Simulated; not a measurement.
# MnGeIr, PBE with spin-orbit coupling: a self-consistent calculation at fixed positions

Program: an electronic-structure code (development build), plane waves with its own PAW datasets. The cell is a known structure type with other elements put in, at an estimated volume. It was generated, and needn't be a real material.

## Input

Lengths are in Å, energies in eV and positions fractional. Keys for the starting density, mixing and convergence are left out.

```yaml
crystal:
  lattice:
    - [0.0, 2.924416, 2.924416]
    - [2.924416, 0.0, 2.924416]
    - [2.924416, 2.924416, 0.0]
  atoms:
    - { symbol: Mn, position: [0.0, 0.0, 0.0] }
    - { symbol: Ge, position: [0.25, 0.25, 0.25] }
    - { symbol: Ir, position: [0.5, 0.5, 0.5] }
kpoints:
  mp_grid: { grid: [5, 5, 5], shift: [0.0, 0.0, 0.0] }
magnetization:
  noncollinear: true
  spin_orbit: true
scf:
  occupations: { method: cold, width: 0.2656 }
hamiltonian:
  pseudopotentials: { kind: paw_fr }
  xc: pbe
basis:
  ecutwfc: 420
```

## Result

- Free energy: -20160.1016 eV per cell, -6720.0339 eV per atom (its zero depends on the PAW datasets)
- Energy extrapolated to zero smearing: -20160.0989 eV per cell
- Valence electrons: 46
- k-points at the start of the run: 10
- Spin: spinor wavefunctions, with every site's spin moment under 0.01 μB

Electrons near each atom are the smooth valence density's integral over a sphere (radii in Å: Mn 1.40, Ge 1.40, Ir 1.40). The spheres may overlap, only waves up to 11 Å⁻¹ are summed, and the values aren't ionic charges.

| Atom | Electrons |
|---|---|
| Mn 1 | 14.50 |
| Ge 2 | 13.49 |
| Ir 3 | 16.01 |

Long-wave Fourier components of the smooth valence density, as the integral over the cell of the density times exp(-iG·r), in electrons:

| h k l | d, Å | Re | Im |
|---|---|---|---|
| 0 0 1 | 3.377 | 0.07 | -10.3 |
| 0 1 0 | 3.377 | 0.07 | -10.3 |
| 1 0 0 | 3.377 | 0.07 | -10.3 |
| 1 1 1 | 3.377 | 0.07 | 10.3 |
| 0 1 1 | 2.924 | 10.3 | 0.00 |
| 1 0 1 | 2.924 | 10.3 | 0.00 |
| 1 1 0 | 2.924 | 10.3 | 0.00 |
| 0 1 -1 | 2.068 | 21.2 | 0.00 |
| 1 0 -1 | 2.068 | 21.2 | 0.00 |
| 1 1 2 | 2.068 | 21.2 | 0.00 |
| 1 2 1 | 2.068 | 21.2 | 0.00 |
| 1 -1 0 | 2.068 | 21.2 | 0.00 |
| 2 1 1 | 2.068 | 21.2 | 0.00 |
| 0 1 2 | 1.764 | 2.14 | 6.46 |

A later search on this cell and these settings reached a state 378 meV per atom lower, so the state above isn't the ground state.
